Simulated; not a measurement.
# Sb9La3, PBE: a self-consistent calculation at fixed positions

Program: an electronic-structure code (development build), plane waves with its own PAW datasets. The cell is a known structure type with other elements put in, at an estimated volume. It was generated, and needn't be a real material.

## Input

Lengths are in Å, energies in eV and positions fractional. Keys for the starting density, mixing and convergence are left out.

```yaml
crystal:
  lattice:
    - [0.0, 6.855737, 0.0]
    - [6.855737, 0.0, 0.0]
    - [3.427868, 3.427868, -8.173474]
  atoms:
    - { symbol: Sb, position: [0.6084, 0.305, 0.7832] }
    - { symbol: Sb, position: [0.695, 0.3916, 0.2168] }
    - { symbol: Sb, position: [0.6084, 0.9118, 0.7832] }
    - { symbol: Sb, position: [0.0882, 0.3916, 0.2168] }
    - { symbol: Sb, position: [0.5, 0.5, 0.0] }
    - { symbol: Sb, position: [0.7792, 0.5726, 0.4416] }
    - { symbol: Sb, position: [0.4274, 0.2208, 0.5584] }
    - { symbol: Sb, position: [0.7792, 0.9858, 0.4416] }
    - { symbol: Sb, position: [0.0142, 0.2208, 0.5584] }
    - { symbol: La, position: [0.1278, 0.6278, 0.7444] }
    - { symbol: La, position: [0.3722, 0.8722, 0.2556] }
    - { symbol: La, position: [0.0, 0.0, 0.0] }
kpoints:
  mp_grid: { grid: [3, 3, 3], shift: [0.0, 0.0, 0.5] }
magnetization:
  spin_polarized: false
scf:
  occupations: { method: fermi_dirac }
  lower_state_search: "off"
hamiltonian:
  pseudopotentials: { kind: paw }
  xc: pbe
basis:
  ecutwfc: 420
```

## Result

- Free energy: -77106.2506 eV per cell, -6425.5209 eV per atom (its zero depends on the PAW datasets)
- Energy extrapolated to zero smearing: -77106.0359 eV per cell
- Valence electrons: 168
- k-points at the start of the run: 6
- Spin: not polarised

Electrons near each atom are the smooth valence density's integral over a sphere (radii in Å: Sb 1.40, La 1.40). The spheres may overlap, only waves up to 11 Å⁻¹ are summed, and the values aren't ionic charges.

| Atom | Electrons |
|---|---|
| Sb 1 | 13.22 |
| Sb 2 | 13.22 |
| Sb 3 | 13.22 |
| Sb 4 | 13.22 |
| Sb 5 | 13.26 |
| Sb 6 | 13.15 |
| Sb 7 | 13.15 |
| Sb 8 | 13.15 |
| Sb 9 | 13.15 |
| La 10 | 8.09 |
| La 11 | 8.09 |
| La 12 | 8.10 |

Long-wave Fourier components of the smooth valence density, as its integral over the cell times exp(-iG·r), in electrons:

| h k l | d, Å | Re | Im |
|---|---|---|---|
| 0 0 1 | 8.174 | -17.6 | 0.00 |
| 0 1 0 | 6.322 | -12.2 | -28.5 |
| 0 1 1 | 6.322 | -12.2 | 28.5 |
| 1 0 0 | 6.322 | -12.2 | 28.5 |
| 1 0 1 | 6.322 | -12.2 | -28.5 |
| 1 1 1 | 4.848 | 2.10 | 0.00 |
| 1 -1 0 | 4.848 | 2.10 | 0.00 |
| 0 1 2 | 4.266 | -13.1 | 4.32 |
| 1 0 2 | 4.266 | -13.1 | -4.32 |
| 0 1 -1 | 4.266 | -13.1 | -4.32 |
| 1 0 -1 | 4.266 | -13.1 | 4.32 |
| 1 1 2 | 4.170 | 3.36 | 0.00 |
| 1 1 0 | 4.170 | 3.36 | 0.00 |
| 1 -1 1 | 4.170 | 3.36 | 0.00 |

This state isn't known to be the ground state.
